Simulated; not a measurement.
# F6KVCs2, LDA: a self-consistent calculation at fixed positions

Program: an electronic-structure code (development build), plane waves with its own PAW datasets. The cell is strained, with displaced atoms. It was generated, and needn't be a real material.

## Input

Lengths are in Å, energies in eV and positions fractional. Keys for the starting density, mixing and convergence are left out.

```yaml
crystal:
  lattice:
    - [0.004159, 4.451476, 4.44061]
    - [4.441939, -0.005052, 4.449821]
    - [4.435994, 4.454741, 0.000893]
  atoms:
    - { symbol: F, position: [0.794863, 0.211499, 0.211879] }
    - { symbol: F, position: [0.218305, 0.779855, 0.193511] }
    - { symbol: F, position: [0.20862, 0.774368, 0.788733] }
    - { symbol: F, position: [0.775819, 0.220113, 0.797514] }
    - { symbol: F, position: [0.240053, 0.191414, 0.772119] }
    - { symbol: F, position: [0.772159, 0.783102, 0.221844] }
    - { symbol: K, position: [0.493246, 0.511937, 0.496163] }
    - { symbol: V, position: [0.01519, 0.97771, 0.986188] }
    - { symbol: Cs, position: [0.242529, 0.267894, 0.248409] }
    - { symbol: Cs, position: [0.760148, 0.748836, 0.738078] }
kpoints:
  mp_grid: { grid: [4, 4, 4], shift: [0.0, 0.0, 0.5] }
magnetization:
  spin_polarized: false
scf:
  occupations: { method: fermi_dirac, width: 0.0266 }
  lower_state_search: "off"
hamiltonian:
  pseudopotentials: { kind: paw }
  xc: lda
basis:
  ecutwfc: 420
```

## Result

- Free energy: -20140.4366 eV per cell, -2014.0437 eV per atom (its zero depends on the PAW datasets)
- Energy extrapolated to zero smearing: -20140.3971 eV per cell
- Valence electrons: 82
- k-points at the start of the run: 32
- Spin: not polarised

Electrons near each atom are the smooth valence density's integral over a sphere (radii in Å: F 0.96, K 1.40, V 1.40, Cs 1.40). The spheres may overlap, only waves up to 11 Å⁻¹ are summed, and the values aren't ionic charges.

| Atom | Electrons |
|---|---|
| F 1 | 6.67 |
| F 2 | 6.72 |
| F 3 | 6.75 |
| F 4 | 6.69 |
| F 5 | 6.69 |
| F 6 | 6.69 |
| K 7 | 7.92 |
| V 8 | 13.53 |
| Cs 9 | 6.68 |
| Cs 10 | 6.68 |

Long-wave Fourier components of the smooth valence density, as its integral over the cell times exp(-iG·r), in electrons:

| h k l | d, Å | Re | Im |
|---|---|---|---|
| 0 1 0 | 5.141 | 11.6 | 2.36 |
| 1 1 1 | 5.133 | 13.3 | 1.84 |
| 0 0 1 | 5.132 | 12.6 | 0.84 |
| 1 0 0 | 5.127 | 11.4 | -1.27 |
| 1 0 1 | 4.456 | 20.6 | -0.93 |
| 1 1 0 | 4.445 | 19.9 | 1.04 |
| 0 1 1 | 4.437 | 19.7 | 3.15 |
| 0 1 -1 | 3.150 | 11.5 | -0.52 |
| 1 -1 0 | 3.145 | 10.4 | -2.02 |
| 2 1 1 | 3.144 | 11.0 | -0.35 |
| 1 2 1 | 3.144 | 10.9 | -0.28 |
| 1 1 2 | 3.143 | 12.0 | 1.99 |
| 1 0 -1 | 3.137 | 10.5 | -1.16 |
| 1 -1 1 | 2.687 | 2.60 | -2.53 |

This state isn't known to be the ground state.
